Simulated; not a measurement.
# Eu2Sb2Au2, PBE: a self-consistent calculation at fixed positions

Program: an electronic-structure code (development build), plane waves with its own PAW datasets. The cell is a crystal's, with a point defect. It was generated, and needn't be a real material.

## Input

Lengths are in Å, energies in eV and positions fractional. Keys for the starting density, mixing and convergence are left out.

```yaml
crystal:
  lattice:
    - [2.297695, 3.930223, -0.098486]
    - [-2.294715, 3.928502, -0.085858]
    - [-0.022952, -0.193441, 8.701192]
  atoms:
    - { symbol: Eu, position: [0.337538, 0.331822, 0.250918] }
    - { symbol: Sb, position: [0.685929, 0.686268, 0.731114] }
    - { symbol: Au, position: [0.331868, 0.356217, 0.756548] }
    - { symbol: Au, position: [0.665068, 0.669965, 0.258987] }
    - { symbol: Sb, position: [0.995572, 0.009374, 0.012517] }
    - { symbol: Eu, position: [0.018076, 0.009589, 0.502759] }
kpoints:
  mp_grid: { grid: [5, 5, 2], shift: [0.5, 0.5, 0.5] }
magnetization:
  spin_polarized: false
scf:
  occupations: { method: fermi_dirac }
  lower_state_search: "off"
hamiltonian:
  pseudopotentials: { kind: paw }
  xc: pbe
basis:
  ecutwfc: 420
```

## Result

- Free energy: -56788.5430 eV per cell, -9464.7572 eV per atom (its zero depends on the PAW datasets)
- Energy extrapolated to zero smearing: -56787.7155 eV per cell
- Valence electrons: 102
- k-points at the start of the run: 25
- Spin: not polarised

Electrons near each atom are the smooth valence density's integral over a sphere (radii in Å: Eu 1.40, Sb 1.40, Au 1.40). The spheres may overlap, only waves up to 11 Å⁻¹ are summed, and the values aren't ionic charges.

| Atom | Electrons |
|---|---|
| Eu 1 | 15.06 |
| Sb 2 | 13.23 |
| Au 3 | 17.93 |
| Au 4 | 18.06 |
| Sb 5 | 12.93 |
| Eu 6 | 14.74 |

Long-wave Fourier components of the smooth valence density, as its integral over the cell times exp(-iG·r), in electrons:

| h k l | d, Å | Re | Im |
|---|---|---|---|
| 0 0 1 | 8.694 | -3.71 | -2.65 |
| 0 0 2 | 4.347 | -29.6 | -1.89 |
| 1 0 0 | 3.965 | -2.19 | -1.29 |
| 0 1 0 | 3.963 | -3.18 | -0.36 |
| 1 1 0 | 3.926 | -3.52 | 1.03 |
| 1 0 -1 | 3.646 | -4.89 | -2.15 |
| 1 1 -1 | 3.641 | 7.33 | 4.14 |
| 0 1 -1 | 3.632 | -3.79 | -1.18 |
| 0 1 1 | 3.581 | 2.93 | -3.07 |
| 1 0 1 | 3.571 | 4.32 | 0.75 |
| 1 1 1 | 3.519 | -6.68 | 3.04 |
| 1 1 -2 | 2.982 | 40.3 | -3.65 |
| 1 0 -2 | 2.971 | 36.3 | 1.76 |
| 0 1 -2 | 2.956 | 37.2 | 0.59 |

This state isn't known to be the ground state.
